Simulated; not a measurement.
# Ni2N2As2O10, PBE: a self-consistent calculation at fixed positions

Program: an electronic-structure code (development build), plane waves with its own PAW datasets. The cell is a known structure type with other elements put in, at an estimated volume. It was generated, and needn't be a real material.

## Input

Lengths are in Å, energies in eV and positions fractional. Keys for the starting density, mixing and convergence are left out.

```yaml
crystal:
  lattice:
    - [6.151589, 0.0, 0.0]
    - [-2.258925, 5.836555, 0.0]
    - [-0.452184, -1.732447, 4.450273]
  atoms:
    - { symbol: Ni, position: [0.3634, 0.7345, 0.8307] }
    - { symbol: Ni, position: [0.6366, 0.2655, 0.1693] }
    - { symbol: "N", position: [0.23608, 0.96812, 0.40945] }
    - { symbol: "N", position: [0.76392, 0.03188, 0.59055] }
    - { symbol: As, position: [0.1864, 0.3875, 0.1578] }
    - { symbol: As, position: [0.8136, 0.6125, 0.8422] }
    - { symbol: O, position: [0.501, 0.05, 0.77] }
    - { symbol: O, position: [0.499, 0.95, 0.23] }
    - { symbol: O, position: [0.228, 0.628, 0.416] }
    - { symbol: O, position: [0.772, 0.372, 0.584] }
    - { symbol: O, position: [0.235, 0.423, 0.864] }
    - { symbol: O, position: [0.765, 0.577, 0.136] }
    - { symbol: O, position: [0.917, 0.202, 0.084] }
    - { symbol: O, position: [0.083, 0.798, 0.916] }
    - { symbol: O, position: [0.347, 0.275, 0.268] }
    - { symbol: O, position: [0.653, 0.725, 0.732] }
kpoints:
  mp_grid: { grid: [3, 4, 4], shift: [0.5, 0.0, 0.5] }
magnetization:
  spin_polarized: false
scf:
  occupations: { method: fermi_dirac }
  lower_state_search: "off"
hamiltonian:
  pseudopotentials: { kind: paw }
  xc: pbe
basis:
  ecutwfc: 420
```

## Result

- Free energy: -27802.6961 eV per cell, -1737.6685 eV per atom (its zero depends on the PAW datasets)
- Energy extrapolated to zero smearing: -27802.5518 eV per cell
- Valence electrons: 136
- k-points at the start of the run: 24
- Spin: not polarised

Electrons near each atom are the smooth valence density's integral over a sphere (radii in Å: Ni 1.38, N 1.02, As 1.40, O 0.95). The spheres may overlap, only waves up to 11 Å⁻¹ are summed, and the values aren't ionic charges.

| Atom | Electrons |
|---|---|
| Ni 1 | 18.65 |
| Ni 2 | 18.65 |
| N 3 | 4.05 |
| N 4 | 4.05 |
| As 5 | 19.29 |
| As 6 | 19.29 |
| O 7 | 5.44 |
| O 8 | 5.44 |
| O 9 | 5.96 |
| O 10 | 5.96 |
| O 11 | 6.01 |
| O 12 | 6.01 |
| O 13 | 5.89 |
| O 14 | 5.89 |
| O 15 | 5.95 |
| O 16 | 5.95 |

Long-wave Fourier components of the smooth valence density, as its integral over the cell times exp(-iG·r), in electrons:

| h k l | d, Å | Re | Im |
|---|---|---|---|
| 1 0 0 | 5.584 | -15.5 | 0.00 |
| 0 1 0 | 5.439 | -19.7 | 0.00 |
| 1 -1 0 | 5.074 | -22.7 | 0.00 |
| 0 0 1 | 4.450 | 28.4 | 0.00 |
| 0 1 -1 | 4.291 | 29.7 | 0.00 |
| 1 0 -1 | 3.949 | 6.12 | 0.00 |
| 1 -1 1 | 3.586 | -5.40 | 0.00 |
| 1 1 0 | 3.281 | -1.67 | 0.00 |
| 1 1 -1 | 3.245 | -19.9 | 0.00 |
| 1 -1 -1 | 3.148 | 4.89 | 0.00 |
| 1 0 1 | 3.147 | -2.79 | 0.00 |
| 2 -1 0 | 3.043 | 47.6 | 0.00 |
| 1 -2 0 | 2.972 | -8.69 | 0.00 |
| 0 1 1 | 2.958 | -47.7 | 0.00 |

This state isn't known to be the ground state.
